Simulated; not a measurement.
# Rh4Sm4Ir4, r2SCAN: a self-consistent calculation at fixed positions

Program: an electronic-structure code (development build), plane waves with its own PAW datasets. The cell is a known structure type with other elements put in, at an estimated volume. It was generated, and needn't be a real material.

## Input

Lengths are in Å, energies in eV and positions fractional. Keys for the starting density, mixing and convergence are left out.

```yaml
crystal:
  lattice:
    - [6.853151, 0.0, 0.0]
    - [0.0, 4.254048, 0.0]
    - [0.0, 0.0, 7.629677]
  atoms:
    - { symbol: Rh, position: [0.2055, 0.25, 0.1152] }
    - { symbol: Rh, position: [0.2945, 0.75, 0.6152] }
    - { symbol: Rh, position: [0.7055, 0.25, 0.3848] }
    - { symbol: Rh, position: [0.7945, 0.75, 0.8848] }
    - { symbol: Sm, position: [0.99205, 0.25, 0.68639] }
    - { symbol: Sm, position: [0.50795, 0.75, 0.18639] }
    - { symbol: Sm, position: [0.49205, 0.25, 0.81361] }
    - { symbol: Sm, position: [0.00795, 0.75, 0.31361] }
    - { symbol: Ir, position: [0.34184, 0.25, 0.43741] }
    - { symbol: Ir, position: [0.15816, 0.75, 0.93741] }
    - { symbol: Ir, position: [0.84184, 0.25, 0.06259] }
    - { symbol: Ir, position: [0.65816, 0.75, 0.56259] }
kpoints:
  mp_grid: { grid: [3, 4, 3], shift: [0.5, 0.5, 0.0] }
magnetization:
  spin_polarized: false
scf:
  occupations: { method: fermi_dirac, width: 0.0737 }
  lower_state_search: standard
hamiltonian:
  pseudopotentials: { kind: paw }
  xc: r2scan
basis:
  ecutwfc: 500
```

## Result

- Free energy: -106472.8420 eV per cell, -8872.7368 eV per atom (its zero depends on the PAW datasets)
- Energy extrapolated to zero smearing: -106472.6103 eV per cell
- Valence electrons: 200
- k-points at the start of the run: 8
- Spin: not polarised

Electrons near each atom are the smooth valence density's integral over a sphere (radii in Å: Rh 1.40, Sm 1.40, Ir 1.40). The spheres may overlap, only waves up to 11 Å⁻¹ are summed, and the values aren't ionic charges.

| Atom | Electrons |
|---|---|
| Rh 1 | 16.55 |
| Rh 2 | 16.55 |
| Rh 3 | 16.55 |
| Rh 4 | 16.55 |
| Sm 5 | 13.81 |
| Sm 6 | 13.81 |
| Sm 7 | 13.81 |
| Sm 8 | 13.81 |
| Ir 9 | 16.12 |
| Ir 10 | 16.12 |
| Ir 11 | 16.12 |
| Ir 12 | 16.12 |

Long-wave Fourier components of the smooth valence density, as its integral over the cell times exp(-iG·r), in electrons:

| h k l | d, Å | Re | Im |
|---|---|---|---|
| 1 0 1 | 5.098 | 20.6 | 0.00 |
| 1 0 -1 | 5.098 | 20.6 | 0.00 |
| 0 0 2 | 3.815 | 10.8 | 0.00 |
| 0 1 1 | 3.716 | -13.1 | 0.00 |
| 0 1 -1 | 3.716 | 13.1 | 0.00 |
| 2 0 0 | 3.427 | -19.8 | 0.00 |
| 1 0 2 | 3.333 | -16.9 | 0.00 |
| 1 0 -2 | 3.333 | 16.9 | 0.00 |
| 1 1 1 | 3.266 | -0.30 | 0.00 |
| 1 1 -1 | 3.266 | -0.30 | 0.00 |
| 1 -1 1 | 3.266 | 0.30 | 0.00 |
| 1 -1 -1 | 3.266 | 0.30 | 0.00 |
| 2 0 1 | 3.126 | -4.37 | 0.00 |
| 2 0 -1 | 3.126 | 4.37 | 0.00 |

This state isn't known to be the ground state.
